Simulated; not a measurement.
# O8P2Cl2Ga4, a composed functional: a self-consistent calculation at fixed positions

Program: an electronic-structure code (development build), plane waves with its own PAW datasets. The cell is a known structure type with other elements put in, at an estimated volume. It was generated, and needn't be a real material.

## Input

Lengths are in Å, energies in eV and positions fractional. Keys for the starting density, mixing and convergence are left out.

```yaml
crystal:
  lattice:
    - [-12.90922, 0.0, 0.0]
    - [0.0, 0.0, 4.525866]
    - [0.0, 4.140594, 2.262933]
  atoms:
    - { symbol: O, position: [0.838, 0.296, 0.6] }
    - { symbol: O, position: [0.162, 0.896, 0.4] }
    - { symbol: O, position: [0.662, 0.296, 0.6] }
    - { symbol: O, position: [0.338, 0.896, 0.4] }
    - { symbol: O, position: [0.75, 0.945, 0.074] }
    - { symbol: O, position: [0.25, 0.019, 0.926] }
    - { symbol: P, position: [0.75, 0.043, 0.73] }
    - { symbol: P, position: [0.25, 0.773, 0.27] }
    - { symbol: Cl, position: [0.0, 0.5, 0.0] }
    - { symbol: Cl, position: [0.5, 0.5, 0.0] }
    - { symbol: O, position: [0.75, 0.767, 0.652] }
    - { symbol: O, position: [0.25, 0.419, 0.348] }
    - { symbol: Ga, position: [0.8864, 0.8089, 0.3822] }
    - { symbol: Ga, position: [0.1136, 0.1911, 0.6178] }
    - { symbol: Ga, position: [0.6136, 0.8089, 0.3822] }
    - { symbol: Ga, position: [0.3864, 0.1911, 0.6178] }
kpoints:
  mp_grid: { grid: [2, 5, 4], shift: [0.0, 0.0, 0.0] }
magnetization:
  spin_polarized: false
scf:
  occupations: { method: fermi_dirac, width: 0.0129 }
  lower_state_search: "off"
hamiltonian:
  pseudopotentials: { kind: paw }
  xc: { exchange: r2scan, correlation: pbesol }
basis:
  ecutwfc: 500
```

## Result

- Free energy: -23437.4278 eV per cell, -1464.8392 eV per atom (its zero depends on the PAW datasets)
- Energy extrapolated to zero smearing: -23437.4269 eV per cell
- Valence electrons: 124
- k-points at the start of the run: 22
- Spin: not polarised

Electrons near each atom are the smooth valence density's integral over a sphere (radii in Å: O 0.95, P 1.39, Cl 1.28, Ga 1.40). The spheres may overlap, only waves up to 11 Å⁻¹ are summed, and the values aren't ionic charges.

| Atom | Electrons |
|---|---|
| O 1 | 5.96 |
| O 2 | 5.96 |
| O 3 | 5.96 |
| O 4 | 5.96 |
| O 5 | 6.02 |
| O 6 | 6.02 |
| P 7 | 10.84 |
| P 8 | 10.84 |
| Cl 9 | 6.10 |
| Cl 10 | 6.10 |
| O 11 | 6.05 |
| O 12 | 6.04 |
| Ga 13 | 11.58 |
| Ga 14 | 11.58 |
| Ga 15 | 11.58 |
| Ga 16 | 11.58 |

Long-wave Fourier components of the smooth valence density, as its integral over the cell times exp(-iG·r), in electrons:

| h k l | d, Å | Re | Im |
|---|---|---|---|
| 2 0 0 | 6.455 | -21.7 | 0.00 |
| 0 0 1 | 4.141 | -35.0 | 0.00 |
| 0 1 0 | 3.971 | 19.2 | 1.68 |
| 0 1 1 | 3.971 | 19.2 | 1.68 |
| 1 0 1 | 3.943 | -1.09 | 0.00 |
| 1 0 -1 | 3.943 | 1.09 | 0.00 |
| 1 1 0 | 3.796 | -17.4 | -2.89 |
| 1 1 1 | 3.796 | 17.4 | 2.89 |
| 1 -1 0 | 3.796 | 17.4 | -2.89 |
| 1 -1 -1 | 3.796 | -17.4 | 2.89 |
| 2 0 1 | 3.485 | 8.77 | 0.00 |
| 2 0 -1 | 3.485 | 8.77 | 0.00 |
| 2 1 0 | 3.382 | -16.0 | -3.33 |
| 2 1 1 | 3.382 | -16.0 | -3.32 |

This state isn't known to be the ground state.
